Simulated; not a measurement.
# Ni8Hg8, PBE: a self-consistent calculation at fixed positions

Program: an electronic-structure code (development build), plane waves with its own PAW datasets. The cell is strained, with displaced atoms. It was generated, and needn't be a real material.

## Input

Lengths are in Å, energies in eV and positions fractional. Keys for the starting density, mixing and convergence are left out.

```yaml
crystal:
  lattice:
    - [8.259092, 0.126955, -0.008935]
    - [0.063478, 4.256175, -0.020633]
    - [-0.006648, -0.030705, 6.218211]
  atoms:
    - { symbol: Ni, position: [0.963782, 0.505444, 0.262477] }
    - { symbol: Ni, position: [0.006117, 0.479031, 0.741376] }
    - { symbol: Ni, position: [0.48386, 0.537012, 0.294747] }
    - { symbol: Ni, position: [0.530031, 0.538449, 0.73916] }
    - { symbol: Ni, position: [0.202795, 0.085348, 0.260875] }
    - { symbol: Ni, position: [0.259632, 0.999813, 0.710566] }
    - { symbol: Ni, position: [0.726959, 0.041865, 0.235213] }
    - { symbol: Ni, position: [0.730791, 0.006419, 0.767697] }
    - { symbol: Hg, position: [0.987191, 0.02708, 0.005631] }
    - { symbol: Hg, position: [0.996527, 0.015787, 0.531739] }
    - { symbol: Hg, position: [0.501487, 0.047159, 0.984101] }
    - { symbol: Hg, position: [0.472421, 0.013094, 0.535857] }
    - { symbol: Hg, position: [0.201126, 0.41183, 0.019236] }
    - { symbol: Hg, position: [0.261414, 0.52688, 0.480136] }
    - { symbol: Hg, position: [0.737443, 0.486521, 0.966545] }
    - { symbol: Hg, position: [0.746926, 0.440105, 0.502791] }
kpoints:
  mp_grid: { grid: [2, 4, 3], shift: [0.0, 0.0, 0.0] }
magnetization:
  spin_polarized: false
scf:
  occupations: { method: fermi_dirac }
  lower_state_search: "off"
hamiltonian:
  pseudopotentials: { kind: paw }
  xc: pbe
basis:
  ecutwfc: 420
```

## Result

- Free energy: -157210.6179 eV per cell, -9825.6636 eV per atom (its zero depends on the PAW datasets)
- Energy extrapolated to zero smearing: -157210.5072 eV per cell
- Valence electrons: 304
- k-points at the start of the run: 14
- Spin: not polarised

Electrons near each atom are the smooth valence density's integral over a sphere (radii in Å: Ni 1.38, Hg 1.40). The spheres may overlap, only waves up to 11 Å⁻¹ are summed, and the values aren't ionic charges.

| Atom | Electrons |
|---|---|
| Ni 1 | 17.94 |
| Ni 2 | 18.06 |
| Ni 3 | 17.99 |
| Ni 4 | 18.29 |
| Ni 5 | 18.61 |
| Ni 6 | 18.44 |
| Ni 7 | 17.85 |
| Ni 8 | 18.23 |
| Hg 9 | 19.08 |
| Hg 10 | 19.05 |
| Hg 11 | 19.00 |
| Hg 12 | 19.34 |
| Hg 13 | 19.30 |
| Hg 14 | 19.18 |
| Hg 15 | 19.16 |
| Hg 16 | 19.13 |

Long-wave Fourier components of the smooth valence density, as its integral over the cell times exp(-iG·r), in electrons:

| h k l | d, Å | Re | Im |
|---|---|---|---|
| 1 0 0 | 8.256 | 2.05 | 4.93 |
| 0 0 1 | 6.218 | -9.53 | 8.40 |
| 1 0 -1 | 4.971 | 15.0 | 21.1 |
| 1 0 1 | 4.962 | 0.54 | 3.92 |
| 0 1 0 | 4.255 | 0.94 | -29.4 |
| 2 0 0 | 4.128 | 2.83 | -13.4 |
| 1 1 0 | 3.829 | -4.01 | -15.9 |
| 1 -1 0 | 3.736 | -0.82 | 5.83 |
| 0 1 -1 | 3.527 | 14.4 | -19.1 |
| 0 1 1 | 3.495 | -1.48 | -2.20 |
| 2 0 -1 | 3.442 | -5.02 | -21.8 |
| 2 0 1 | 3.436 | 2.67 | -10.5 |
| 1 1 -1 | 3.275 | -26.5 | 10.6 |
| 1 1 1 | 3.247 | -9.77 | 6.89 |

This state isn't known to be the ground state.
